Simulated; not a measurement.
# CsO2Cu3, PBE +U: a self-consistent calculation at fixed positions

Program: an electronic-structure code (development build), plane waves with its own PAW datasets. The cell matches entry 1534985 of the Crystallography Open Database, at 1.017 times its volume per atom.

## Input

Lengths are in Å, energies in eV and positions fractional. Keys for the starting density, mixing and convergence are left out.

```yaml
crystal:
  lattice:
    - [5.27891766, 0.0, 0.0]
    - [-2.63945883, 4.57167341, 0.0]
    - [0.0, 0.0, 5.47197522]
  atoms:
    - { symbol: Cs, position: [0.0, 0.0, 0.5] }
    - { symbol: O, position: [0.3333, 0.6667, 0.19] }
    - { symbol: O, position: [0.6667, 0.3333, 0.81] }
    - { symbol: Cu, position: [0.5, 0.5, 0.0] }
    - { symbol: Cu, position: [0.5, 0.0, 0.0] }
    - { symbol: Cu, position: [0.0, 0.5, 0.0] }
kpoints:
  mp_grid: { grid: [4, 4, 4], shift: [0.0, 0.0, 0.0] }
magnetization:
  spin_polarized: false
scf:
  occupations: { method: tetrahedron }
hamiltonian:
  pseudopotentials: { kind: paw }
  xc: pbe
  hubbard:
    projectors: all-electron-ortho-atomic
    sites: [{ species: Cu, l: d, u_eff: 1.92 }]
total_charge: 2
basis:
  ecutwfc: 420
```

## Result

- Free energy: -26689.4740 eV per cell, -4448.2457 eV per atom (its zero depends on the PAW datasets)
- Valence electrons: 76
- k-points at the start of the run: 24
- Spin: not polarised

Electrons near each atom are the smooth valence density's integral over a sphere (radii in Å: Cs 1.40, O 0.95, Cu 1.40). The spheres may overlap, only waves up to 11 Å⁻¹ are summed, and the values aren't ionic charges.

| Atom | Electrons |
|---|---|
| Cs 1 | 6.64 |
| O 2 | 5.56 |
| O 3 | 5.56 |
| Cu 4 | 18.85 |
| Cu 5 | 18.85 |
| Cu 6 | 18.85 |

Eigenvalues of the Hubbard occupation matrices (for one spin):

- Cu 4 3d: 0.81 0.94 0.98 1.00 1.00
- Cu 5 3d: 0.81 0.94 0.98 1.00 1.00
- Cu 6 3d: 0.81 0.94 0.98 1.00 1.00

Long-wave Fourier components of the smooth valence density, as its integral over the cell times exp(-iG·r), in electrons:

| h k l | d, Å | Re | Im |
|---|---|---|---|
| 0 0 1 | 5.472 | 49.2 | 0.00 |
| 1 -1 0 | 4.572 | -16.5 | 0.00 |
| 0 1 0 | 4.572 | -16.5 | 0.00 |
| 1 0 0 | 4.572 | -16.5 | 0.00 |
| 1 -1 1 | 3.508 | -13.3 | 0.00 |
| 1 -1 -1 | 3.508 | -28.8 | 0.00 |
| 0 1 1 | 3.508 | -13.3 | 0.00 |
| 0 1 -1 | 3.508 | -28.8 | 0.00 |
| 1 0 1 | 3.508 | -28.8 | 0.00 |
| 1 0 -1 | 3.508 | -13.3 | 0.00 |
| 0 0 2 | 2.736 | 38.0 | 0.00 |
| 1 -2 0 | 2.639 | -3.36 | 0.00 |
| 2 -1 0 | 2.639 | -3.36 | 0.00 |
| 1 1 0 | 2.639 | -3.36 | 0.00 |

This state isn't known to be the ground state.
